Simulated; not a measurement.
# Lu2Ni4, r2SCAN: a self-consistent calculation at fixed positions

Program: an electronic-structure code (development build), plane waves with its own PAW datasets. The cell is strained, with displaced atoms. It was generated, and needn't be a real material.

## Input

Lengths are in Å, energies in eV and positions fractional. Keys for the starting density, mixing and convergence are left out.

```yaml
crystal:
  lattice:
    - [0.013868, 3.726573, 3.813265]
    - [3.656488, 0.097501, 3.729632]
    - [3.585742, 3.572194, 0.168247]
  atoms:
    - { symbol: Lu, position: [0.010448, 0.995471, 0.989308] }
    - { symbol: Lu, position: [0.275308, 0.21407, 0.241744] }
    - { symbol: Ni, position: [0.594772, 0.654251, 0.67914] }
    - { symbol: Ni, position: [0.137117, 0.664241, 0.581558] }
    - { symbol: Ni, position: [0.614492, 0.636236, 0.133366] }
    - { symbol: Ni, position: [0.591862, 0.09542, 0.695372] }
kpoints:
  mp_grid: { grid: [4, 4, 5], shift: [0.0, 0.5, 0.0] }
magnetization:
  spin_polarized: false
scf:
  occupations: { method: fermi_dirac }
  lower_state_search: "off"
hamiltonian:
  pseudopotentials: { kind: paw }
  xc: r2scan
basis:
  ecutwfc: 500
```

## Result

- Free energy: -52870.1574 eV per cell, -8811.6929 eV per atom (its zero depends on the PAW datasets)
- Energy extrapolated to zero smearing: -52870.0845 eV per cell
- Valence electrons: 122
- k-points at the start of the run: 40
- Spin: not polarised

Electrons near each atom are the smooth valence density's integral over a sphere (radii in Å: Lu 1.40, Ni 1.38). The spheres may overlap, only waves up to 11 Å⁻¹ are summed, and the values aren't ionic charges.

| Atom | Electrons |
|---|---|
| Lu 1 | 22.96 |
| Lu 2 | 23.02 |
| Ni 3 | 17.72 |
| Ni 4 | 17.67 |
| Ni 5 | 17.78 |
| Ni 6 | 17.82 |

Long-wave Fourier components of the smooth valence density, as its integral over the cell times exp(-iG·r), in electrons:

| h k l | d, Å | Re | Im |
|---|---|---|---|
| 1 1 1 | 4.299 | -2.87 | -3.75 |
| 1 0 0 | 4.280 | -10.6 | -5.72 |
| 0 1 0 | 4.151 | 10.5 | 10.0 |
| 0 0 1 | 4.044 | 5.96 | 5.94 |
| 1 1 0 | 3.680 | -0.92 | -3.90 |
| 0 1 1 | 3.613 | -0.78 | -2.00 |
| 1 0 1 | 3.594 | -8.64 | 2.31 |
| 2 1 1 | 2.665 | 31.9 | 4.36 |
| 1 2 1 | 2.610 | 31.5 | 5.44 |
| 1 -1 0 | 2.570 | 29.0 | -3.46 |
| 1 0 -1 | 2.548 | 26.9 | 11.4 |
| 1 1 2 | 2.527 | 31.4 | 10.1 |
| 0 1 -1 | 2.486 | 30.6 | -9.17 |
| 2 2 1 | 2.266 | 29.2 | -31.1 |

This state isn't known to be the ground state.
